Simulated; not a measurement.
# Zn2CuAs2O8, PBEsol: a self-consistent calculation at fixed positions

Program: an electronic-structure code (development build), plane waves with its own PAW datasets. The cell matches entry 9008183 of the Crystallography Open Database, at 0.993 times its volume per atom.

## Input

Lengths are in Å, energies in eV and positions fractional. Keys for the starting density, mixing and convergence are left out.

```yaml
crystal:
  lattice:
    - [5.07865812, 0.0, 0.0]
    - [0.4698108, 6.71855583, 0.0]
    - [-2.02370058, -1.75823344, 4.55831018]
  atoms:
    - { symbol: Zn, position: [0.2285, 0.1858, 0.7347] }
    - { symbol: Zn, position: [0.7715, 0.8142, 0.2653] }
    - { symbol: Cu, position: [0.5, 0.5, 0.5] }
    - { symbol: As, position: [0.8652, 0.275, 0.1384] }
    - { symbol: As, position: [0.1348, 0.725, 0.8616] }
    - { symbol: O, position: [0.1774, 0.3353, 0.1255] }
    - { symbol: O, position: [0.8226, 0.6647, 0.8745] }
    - { symbol: O, position: [0.9097, 0.1217, 0.3352] }
    - { symbol: O, position: [0.0903, 0.8783, 0.6648] }
    - { symbol: O, position: [0.6455, 0.1573, 0.8019] }
    - { symbol: O, position: [0.3545, 0.8427, 0.1981] }
    - { symbol: O, position: [0.728, 0.5055, 0.292] }
    - { symbol: O, position: [0.272, 0.4945, 0.708] }
kpoints:
  mp_grid: { grid: [4, 3, 4], shift: [0.0, 0.5, 0.5] }
magnetization:
  spin_polarized: true
scf:
  occupations: { method: fermi_dirac, width: 0.024 }
hamiltonian:
  pseudopotentials: { kind: paw }
  xc: pbesol
basis:
  ecutwfc: 420
```

## Result

- Free energy: -27258.8401 eV per cell, -2096.8339 eV per atom (its zero depends on the PAW datasets)
- Energy extrapolated to zero smearing: -27258.8401 eV per cell
- Valence electrons: 121
- k-points at the start of the run: 24
- Spin: collinear
- Total spin moment of the cell: about 1.0 μB

Electrons near each atom are the smooth valence density's integral over a sphere (radii in Å: Zn 1.40, Cu 1.40, As 1.40, O 0.95). The spheres may overlap, only waves up to 11 Å⁻¹ are summed, and the values aren't ionic charges. The spin moments are the program's own, from other spheres that don't overlap.

| Atom | Electrons | Spin moment, μB |
|---|---|---|
| Zn 1 | 11.47 | 0.01 |
| Zn 2 | 11.47 | 0.01 |
| Cu 3 | 18.98 | 0.61 |
| As 4 | 17.13 | 0.00 |
| As 5 | 17.13 | 0.00 |
| O 6 | 5.78 | 0.08 |
| O 7 | 5.78 | 0.08 |
| O 8 | 5.82 | 0.00 |
| O 9 | 5.82 | 0.00 |
| O 10 | 5.81 | 0.01 |
| O 11 | 5.81 | 0.01 |
| O 12 | 5.80 | 0.06 |
| O 13 | 5.80 | 0.06 |

Long-wave Fourier components of the smooth valence density, as its integral over the cell times exp(-iG·r), in electrons:

| h k l | d, Å | Re | Im |
|---|---|---|---|
| 0 1 0 | 6.268 | -15.9 | 0.00 |
| 1 0 0 | 4.678 | 7.76 | 0.00 |
| 0 0 1 | 4.558 | -0.26 | 0.00 |
| 0 1 -1 | 4.546 | 14.2 | 0.00 |
| 1 0 -1 | 4.159 | -9.62 | 0.00 |
| 1 1 -1 | 3.972 | 7.32 | 0.00 |
| 1 -1 0 | 3.898 | 14.5 | 0.00 |
| 1 1 0 | 3.616 | 17.8 | 0.00 |
| 0 1 1 | 3.182 | 6.40 | 0.00 |
| 0 2 -1 | 3.170 | -55.1 | 0.00 |
| 0 2 0 | 3.134 | -14.7 | 0.00 |
| 1 -1 -1 | 3.114 | -45.7 | 0.00 |
| 1 2 -1 | 2.888 | 20.5 | 0.00 |
| 1 -1 1 | 2.831 | -9.88 | 0.00 |

This state isn't known to be the ground state.
